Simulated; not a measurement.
# SnOSc3, r2SCAN: a self-consistent calculation at fixed positions

Program: an electronic-structure code (development build), plane waves with its own PAW datasets. The cell is a known structure type with other elements put in, then strained and with its atoms displaced. It was generated, and needn't be a real material.

## Input

Lengths are in Å, energies in eV and positions fractional. Keys for the starting density, mixing and convergence are left out.

```yaml
crystal:
  lattice:
    - [4.515453, -0.008029, -0.003859]
    - [-0.008029, 4.515434, -0.012199]
    - [-0.003859, -0.012199, 4.537855]
  atoms:
    - { symbol: Sn, position: [0.992654, 0.015032, 0.005146] }
    - { symbol: O, position: [0.533524, 0.491315, 0.479107] }
    - { symbol: Sc, position: [0.048411, 0.531064, 0.489045] }
    - { symbol: Sc, position: [0.529655, 0.955404, 0.476627] }
    - { symbol: Sc, position: [0.496454, 0.485319, 0.990982] }
kpoints:
  mp_grid: { grid: [4, 4, 4], shift: [0.5, 0.0, 0.0] }
magnetization:
  spin_polarized: false
scf:
  occupations: { method: fermi_dirac }
  lower_state_search: "off"
hamiltonian:
  pseudopotentials: { kind: paw }
  xc: r2scan
basis:
  ecutwfc: 500
```

## Result

- Free energy: -13034.0067 eV per cell, -2606.8013 eV per atom (its zero depends on the PAW datasets)
- Energy extrapolated to zero smearing: -13033.9253 eV per cell
- Valence electrons: 53
- k-points at the start of the run: 32
- Spin: not polarised

Electrons near each atom are the smooth valence density's integral over a sphere (radii in Å: Sn 1.40, O 0.95, Sc 1.40). The spheres may overlap, only waves up to 11 Å⁻¹ are summed, and the values aren't ionic charges.

| Atom | Electrons |
|---|---|
| Sn 1 | 12.39 |
| O 2 | 5.74 |
| Sc 3 | 9.65 |
| Sc 4 | 9.69 |
| Sc 5 | 9.62 |

Long-wave Fourier components of the smooth valence density, as its integral over the cell times exp(-iG·r), in electrons:

| h k l | d, Å | Re | Im |
|---|---|---|---|
| 0 0 1 | 4.538 | -2.59 | -2.38 |
| 1 0 0 | 4.515 | -2.84 | 0.43 |
| 0 1 0 | 4.515 | -2.88 | 1.89 |
| 0 1 -1 | 3.209 | 6.40 | -3.81 |
| 1 0 -1 | 3.204 | 6.39 | -0.41 |
| 1 -1 0 | 3.199 | 7.05 | 3.29 |
| 1 0 1 | 3.198 | 6.78 | 0.52 |
| 0 1 1 | 3.192 | 7.06 | -4.85 |
| 1 1 0 | 3.187 | 7.34 | 2.20 |
| 1 -1 1 | 2.618 | 19.5 | -0.75 |
| 1 1 -1 | 2.614 | 19.0 | -1.92 |
| 1 -1 -1 | 2.611 | 18.8 | -2.10 |
| 1 1 1 | 2.602 | 18.9 | -0.52 |
| 0 0 2 | 2.269 | 23.7 | 3.13 |

This state isn't known to be the ground state.
